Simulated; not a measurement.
# Co4Ru4As4, PBE +U: a self-consistent calculation at fixed positions

Program: an electronic-structure code (development build), plane waves with its own PAW datasets. The cell is a known structure type with other elements put in, then strained and with its atoms displaced. It was generated, and needn't be a real material.

## Input

Lengths are in Å, energies in eV and positions fractional. Keys for the starting density, mixing and convergence are left out.

```yaml
crystal:
  lattice:
    - [5.898811, 0.056024, -0.081958]
    - [0.035462, 3.868938, -0.043029]
    - [-0.097345, -0.08074, 7.161204]
  atoms:
    - { symbol: Co, position: [0.856091, 0.333088, 0.039994] }
    - { symbol: Co, position: [0.665466, 0.827059, 0.59234] }
    - { symbol: Co, position: [0.318608, 0.22921, 0.392818] }
    - { symbol: Co, position: [0.158473, 0.792131, 0.939584] }
    - { symbol: Ru, position: [0.988056, 0.283275, 0.710641] }
    - { symbol: Ru, position: [0.527181, 0.724355, 0.166394] }
    - { symbol: Ru, position: [0.484617, 0.293548, 0.789955] }
    - { symbol: Ru, position: [0.009353, 0.785065, 0.317694] }
    - { symbol: As, position: [0.203046, 0.270199, 0.129579] }
    - { symbol: As, position: [0.28418, 0.667858, 0.635526] }
    - { symbol: As, position: [0.735688, 0.264367, 0.351825] }
    - { symbol: As, position: [0.718631, 0.742713, 0.85057] }
kpoints:
  mp_grid: { grid: [3, 5, 3], shift: [0.5, 0.0, 0.5] }
magnetization:
  spin_polarized: false
scf:
  occupations: { method: fermi_dirac, width: 0.1267 }
  lower_state_search: "off"
hamiltonian:
  pseudopotentials: { kind: paw }
  xc: pbe
  hubbard:
    projectors: all-electron-ortho-atomic
    sites: [{ species: Co, l: d, u_eff: 1.55 }]
basis:
  ecutwfc: 420
```

## Result

- Free energy: -63435.5615 eV per cell, -5286.2968 eV per atom (its zero depends on the PAW datasets)
- Energy extrapolated to zero smearing: -63435.2119 eV per cell
- Valence electrons: 192
- k-points at the start of the run: 23
- Spin: not polarised

Electrons near each atom are the smooth valence density's integral over a sphere (radii in Å: Co 1.39, Ru 1.40, As 1.40). The spheres may overlap, only waves up to 11 Å⁻¹ are summed, and the values aren't ionic charges.

| Atom | Electrons |
|---|---|
| Co 1 | 17.34 |
| Co 2 | 17.56 |
| Co 3 | 17.26 |
| Co 4 | 17.02 |
| Ru 5 | 15.16 |
| Ru 6 | 15.12 |
| Ru 7 | 15.57 |
| Ru 8 | 15.15 |
| As 9 | 15.06 |
| As 10 | 14.80 |
| As 11 | 14.40 |
| As 12 | 15.38 |

Eigenvalues of the Hubbard occupation matrices (for one spin):

- Co 1 3d: 0.76 0.77 0.79 0.85 0.86
- Co 2 3d: 0.74 0.77 0.82 0.85 0.87
- Co 3 3d: 0.74 0.76 0.82 0.86 0.87
- Co 4 3d: 0.75 0.77 0.79 0.84 0.87

Long-wave Fourier components of the smooth valence density, as its integral over the cell times exp(-iG·r), in electrons:

| h k l | d, Å | Re | Im |
|---|---|---|---|
| 0 0 1 | 7.158 | 6.12 | 3.51 |
| 1 0 0 | 5.896 | 1.16 | 0.26 |
| 1 0 -1 | 4.613 | 19.1 | 5.99 |
| 1 0 1 | 4.492 | 7.24 | -5.79 |
| 0 1 0 | 3.868 | -8.64 | -1.23 |
| 0 0 2 | 3.579 | -10.7 | 1.49 |
| 0 1 -1 | 3.434 | 6.92 | 4.49 |
| 0 1 1 | 3.372 | -24.9 | -1.49 |
| 1 1 0 | 3.261 | -5.14 | -6.57 |
| 1 -1 0 | 3.207 | 4.06 | 7.10 |
| 1 0 -2 | 3.097 | 9.87 | -6.14 |
| 1 0 2 | 3.023 | 5.36 | 3.10 |
| 1 1 -1 | 3.006 | 13.6 | -19.3 |
| 2 0 0 | 2.948 | -21.2 | -8.72 |

This state isn't known to be the ground state.
